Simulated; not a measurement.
# Gd2Ge2Hg2Se8, PBE: a self-consistent calculation at fixed positions

Program: an electronic-structure code (development build), plane waves with its own PAW datasets. The cell is a known structure type with other elements put in, at an estimated volume. It was generated, and needn't be a real material.

## Input

Lengths are in Å, energies in eV and positions fractional. Keys for the starting density, mixing and convergence are left out.

```yaml
crystal:
  lattice:
    - [-10.7616, 0.0, 0.0]
    - [0.0, -5.335172, 3.295607]
    - [0.0, 5.335172, 3.295607]
  atoms:
    - { symbol: Gd, position: [0.0, 0.2532, 0.2532] }
    - { symbol: Gd, position: [0.5, 0.2532, 0.2532] }
    - { symbol: Ge, position: [0.75, 0.5194, 0.9558] }
    - { symbol: Ge, position: [0.25, 0.9558, 0.5194] }
    - { symbol: Hg, position: [0.75, 0.86097, 0.52687] }
    - { symbol: Hg, position: [0.25, 0.52687, 0.86097] }
    - { symbol: Se, position: [0.92374, 0.72152, 0.18248] }
    - { symbol: Se, position: [0.07626, 0.18248, 0.72152] }
    - { symbol: Se, position: [0.57626, 0.72152, 0.18248] }
    - { symbol: Se, position: [0.42374, 0.18248, 0.72152] }
    - { symbol: Se, position: [0.75, 0.1446, 0.9624] }
    - { symbol: Se, position: [0.25, 0.9624, 0.1446] }
    - { symbol: Se, position: [0.75, 0.4286, 0.5574] }
    - { symbol: Se, position: [0.25, 0.5574, 0.4286] }
kpoints:
  mp_grid: { grid: [2, 3, 3], shift: [0.0, 0.0, 0.0] }
magnetization:
  spin_polarized: false
scf:
  occupations: { method: fermi_dirac, width: 0.0182 }
  lower_state_search: "off"
hamiltonian:
  pseudopotentials: { kind: paw }
  xc: pbe
basis:
  ecutwfc: 420
```

## Result

- Free energy: -98628.7222 eV per cell, -7044.9087 eV per atom (its zero depends on the PAW datasets)
- Energy extrapolated to zero smearing: -98628.6713 eV per cell
- Valence electrons: 232
- k-points at the start of the run: 8
- Spin: not polarised

Electrons near each atom are the smooth valence density's integral over a sphere (radii in Å: Gd 1.40, Ge 1.40, Hg 1.40, Se 1.40). The spheres may overlap, only waves up to 11 Å⁻¹ are summed, and the values aren't ionic charges.

| Atom | Electrons |
|---|---|
| Gd 1 | 15.76 |
| Gd 2 | 15.76 |
| Ge 3 | 13.22 |
| Ge 4 | 13.22 |
| Hg 5 | 18.63 |
| Hg 6 | 18.63 |
| Se 7 | 15.05 |
| Se 8 | 15.05 |
| Se 9 | 15.05 |
| Se 10 | 15.05 |
| Se 11 | 15.13 |
| Se 12 | 15.13 |
| Se 13 | 15.07 |
| Se 14 | 15.07 |

Long-wave Fourier components of the smooth valence density, as its integral over the cell times exp(-iG·r), in electrons:

| h k l | d, Å | Re | Im |
|---|---|---|---|
| 0 0 1 | 5.608 | -3.82 | -15.8 |
| 0 1 0 | 5.608 | -3.82 | -15.8 |
| 2 0 0 | 5.381 | -52.7 | 0.00 |
| 0 1 -1 | 5.335 | -33.6 | 0.00 |
| 1 0 1 | 4.973 | 7.27 | 7.98 |
| 1 0 -1 | 4.973 | -7.27 | 7.98 |
| 1 1 0 | 4.973 | -7.27 | -7.98 |
| 1 -1 0 | 4.973 | 7.27 | -7.98 |
| 1 1 -1 | 4.780 | 18.0 | 0.00 |
| 1 -1 1 | 4.780 | -18.0 | 0.00 |
| 2 0 1 | 3.882 | 11.5 | -34.4 |
| 2 0 -1 | 3.882 | 11.5 | 34.4 |
| 2 1 0 | 3.882 | 11.5 | -34.4 |
| 2 -1 0 | 3.882 | 11.5 | 34.4 |

A later search on this cell and these settings reached a state 22 meV per atom lower, so the state above isn't the ground state.
